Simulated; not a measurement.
# Th4Zn2, PBE: a self-consistent calculation at fixed positions

Program: an electronic-structure code (development build), plane waves with its own PAW datasets. The cell is strained, with displaced atoms. It was generated, and needn't be a real material.

## Input

Lengths are in Å, energies in eV and positions fractional. Keys for the starting density, mixing and convergence are left out.

```yaml
crystal:
  lattice:
    - [-0.168358, -0.11113, 5.750035]
    - [3.784484, -3.920038, 2.83646]
    - [3.978875, 3.946071, -3.063325]
  atoms:
    - { symbol: Th, position: [0.656993, 0.49356, 0.829585] }
    - { symbol: Th, position: [0.174868, 0.180807, 0.476725] }
    - { symbol: Th, position: [0.345793, 0.509298, 0.172421] }
    - { symbol: Th, position: [0.852241, 0.853372, 0.512906] }
    - { symbol: Zn, position: [0.266571, 0.974756, 0.008775] }
    - { symbol: Zn, position: [0.698065, 0.001844, 0.951414] }
kpoints:
  mp_grid: { grid: [4, 4, 4], shift: [0.5, 0.0, 0.0] }
magnetization:
  spin_polarized: false
scf:
  occupations: { method: fermi_dirac, width: 0.0426 }
  lower_state_search: "off"
hamiltonian:
  pseudopotentials: { kind: paw }
  xc: pbe
basis:
  ecutwfc: 420
```

## Result

- Free energy: -59573.0396 eV per cell, -9928.8399 eV per atom (its zero depends on the PAW datasets)
- Energy extrapolated to zero smearing: -59573.0158 eV per cell
- Valence electrons: 72
- k-points at the start of the run: 32
- Spin: not polarised

Electrons near each atom are the smooth valence density's integral over a sphere (radii in Å: Th 1.40, Zn 1.40). The spheres may overlap, only waves up to 11 Å⁻¹ are summed, and the values aren't ionic charges.

| Atom | Electrons |
|---|---|
| Th 1 | 8.56 |
| Th 2 | 8.56 |
| Th 3 | 8.52 |
| Th 4 | 8.54 |
| Zn 5 | 11.34 |
| Zn 6 | 11.32 |

Long-wave Fourier components of the smooth valence density, as the integral over the cell of the density times exp(-iG·r), in electrons:

| h k l | d, Å | Re | Im |
|---|---|---|---|
| 0 0 1 | 5.495 | 12.1 | 2.05 |
| 0 1 0 | 5.468 | 13.1 | 0.79 |
| 1 0 -1 | 4.747 | -0.15 | 0.75 |
| 1 1 -1 | 4.699 | 2.77 | -1.69 |
| 1 0 0 | 4.530 | -4.79 | -1.06 |
| 1 1 0 | 4.490 | -0.45 | 0.59 |
| 0 1 1 | 3.877 | 6.55 | 4.41 |
| 0 1 -1 | 3.875 | 7.60 | -0.24 |
| 1 0 -2 | 3.068 | 12.8 | -0.69 |
| 1 1 -2 | 3.054 | -8.63 | 1.05 |
| 1 -1 -1 | 3.010 | -13.3 | 0.23 |
| 1 2 -1 | 2.974 | 11.9 | -2.12 |
| 1 -1 0 | 2.952 | 5.96 | -0.03 |
| 1 2 0 | 2.919 | -11.9 | 1.99 |

This state isn't known to be the ground state.
